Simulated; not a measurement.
# B, revPBE0: a self-consistent calculation at fixed positions

Program: an electronic-structure code (development build), plane waves with its own PAW datasets. The system is an isolated atom, molecule or cluster in a periodic box.

## Input

Lengths are in Å, energies in eV and positions fractional. Keys for the starting density, mixing and convergence are left out.

```yaml
crystal:
  lattice:
    - [9.88428, 0.0, 0.0]
    - [0.0, 9.935368, 0.0]
    - [0.0, 0.0, 9.497458]
  atoms:
    - { symbol: B, position: [0.5, 0.5, 0.5], spin: 1.0 }
kpoints:
  mp_grid: { grid: [1, 1, 1], shift: [0, 0, 0] }
magnetization:
  spin_polarized: true
scf:
  occupations: { method: gaussian, width: 0.0183 }
hamiltonian:
  pseudopotentials: { kind: paw }
  xc: revpbe0
basis:
  ecutwfc: 420
```

## Result

- Free energy: -150.7403 eV per cell, -150.7403 eV per atom (its zero depends on the PAW datasets)
- Valence electrons: 3
- Spin: collinear
- Total spin moment of the cell: about 1.0 μB

Electrons near each atom are the smooth valence density's integral over a sphere (radii in Å: B 1.15). The spheres may overlap, only waves up to 11 Å⁻¹ are summed, and the values aren't ionic charges. The spin moments are the program's own, from other spheres that don't overlap.

| Atom | Electrons | Spin moment, μB |
|---|---|---|
| B 1 | 1.89 | 1.00 |

Long-wave Fourier components of the smooth valence density, as its integral over the cell times exp(-iG·r), in electrons:

| h k l | d, Å | Re | Im |
|---|---|---|---|
| 0 1 0 | 9.935 | -2.73 | 0.00 |
| 1 0 0 | 9.884 | -2.72 | 0.00 |
| 0 0 1 | 9.498 | -2.70 | 0.00 |
| 1 1 0 | 7.007 | 2.41 | 0.00 |
| 1 -1 0 | 7.007 | 2.56 | 0.00 |
| 0 1 1 | 6.865 | 2.54 | 0.00 |
| 0 1 -1 | 6.865 | 2.40 | 0.00 |
| 1 0 1 | 6.848 | 2.54 | 0.00 |
| 1 0 -1 | 6.848 | 2.38 | 0.00 |
| 1 1 1 | 5.639 | -2.32 | 0.00 |
| 1 1 -1 | 5.639 | -2.05 | 0.00 |
| 1 -1 1 | 5.639 | -2.33 | 0.00 |
| 1 -1 -1 | 5.639 | -2.31 | 0.00 |
| 0 2 0 | 4.968 | 2.10 | 0.00 |

This state isn't known to be the ground state.
